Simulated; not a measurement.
# GaNi2Mn, r2SCAN +U with spin-orbit coupling: a self-consistent calculation at fixed positions

Program: an electronic-structure code (development build), plane waves with its own PAW datasets. The cell is a known structure type with other elements put in, at an estimated volume. It was generated, and needn't be a real material.

## Input

Lengths are in Å, energies in eV and positions fractional. Keys for the starting density, mixing and convergence are left out.

```yaml
crystal:
  lattice:
    - [0.0, 2.943044, 2.943044]
    - [2.943044, 0.0, 2.943044]
    - [2.943044, 2.943044, 0.0]
  atoms:
    - { symbol: Ga, position: [0.0, 0.0, 0.0] }
    - { symbol: Ni, position: [0.25, 0.25, 0.25], spin: 2, spin_axis: [-0.91967, 0.0675, 0.38684] }
    - { symbol: Ni, position: [0.75, 0.75, 0.75], spin: 2, spin_axis: [-0.91967, 0.0675, 0.38684] }
    - { symbol: Mn, position: [0.5, 0.5, 0.5], spin: 4.5, spin_axis: [-0.91967, 0.0675, 0.38684] }
kpoints:
  mp_grid: { grid: [5, 5, 5], shift: [0.0, 0.0, 0.0] }
magnetization:
  noncollinear: true
  spin_orbit: true
scf:
  occupations: { method: fermi_dirac }
hamiltonian:
  pseudopotentials: { kind: paw_fr }
  xc: r2scan
  hubbard:
    projectors: all-electron-ortho-atomic
    sites:
      - { species: Mn, l: d, u_eff: 6.97 }
      - { species: Ni, l: d, u_eff: 3.64 }
basis:
  ecutwfc: 500
```

## Result

- Free energy: -19374.6954 eV per cell, -4843.6739 eV per atom (its zero depends on the PAW datasets)
- Energy extrapolated to zero smearing: -19374.6777 eV per cell
- Valence electrons: 64
- k-points at the start of the run: 63
- Spin: spinor wavefunctions
- Total spin moment of the cell: about (-5.2, 0.4, 2.2) μB

Electrons near each atom are the smooth valence density's integral over a sphere (radii in Å: Ga 1.40, Ni 1.38, Mn 1.40). The spheres may overlap, only waves up to 11 Å⁻¹ are summed, and the values aren't ionic charges. The spin moments are the program's own, under a smooth weight round each atom that overlaps its neighbours', so an atom can show some of a neighbour's spin and they needn't add up to the total.

| Atom | Electrons | Spin moment (x, y, z), μB |
|---|---|---|
| Ga 1 | 12.45 | 0.03, 0.00, -0.01 |
| Ni 2 | 17.96 | -0.55, 0.04, 0.23 |
| Ni 3 | 17.96 | -0.55, 0.04, 0.23 |
| Mn 4 | 14.44 | -3.87, 0.28, 1.63 |

Eigenvalues of the Hubbard occupation matrices (spin and orbital together):

- Ni 2 3d: 0.60 0.84 0.93 0.93 0.94 0.94 0.94 0.95 0.97 0.97
- Ni 3 3d: 0.60 0.84 0.93 0.93 0.94 0.94 0.94 0.95 0.97 0.97
- Mn 4 3d: 0.04 0.05 0.06 0.07 0.07 0.99 0.99 0.99 0.99 0.99

Long-wave Fourier components of the smooth valence density, as its integral over the cell times exp(-iG·r), in electrons:

| h k l | d, Å | Re | Im |
|---|---|---|---|
| 0 0 1 | 3.398 | -1.34 | 0.00 |
| 0 1 0 | 3.398 | -1.34 | 0.00 |
| 1 0 0 | 3.398 | -1.34 | 0.00 |
| 1 1 1 | 3.398 | -1.34 | 0.00 |
| 0 1 1 | 2.943 | -7.97 | 0.00 |
| 1 0 1 | 2.943 | -7.95 | 0.00 |
| 1 1 0 | 2.943 | -7.97 | 0.00 |
| 0 1 -1 | 2.081 | 36.6 | 0.00 |
| 1 0 -1 | 2.081 | 36.7 | 0.00 |
| 1 1 2 | 2.081 | 36.6 | 0.00 |
| 1 2 1 | 2.081 | 36.7 | 0.00 |
| 1 -1 0 | 2.081 | 36.6 | 0.00 |
| 2 1 1 | 2.081 | 36.6 | 0.00 |
| 0 1 2 | 1.775 | -0.34 | 0.00 |

This state isn't known to be the ground state.
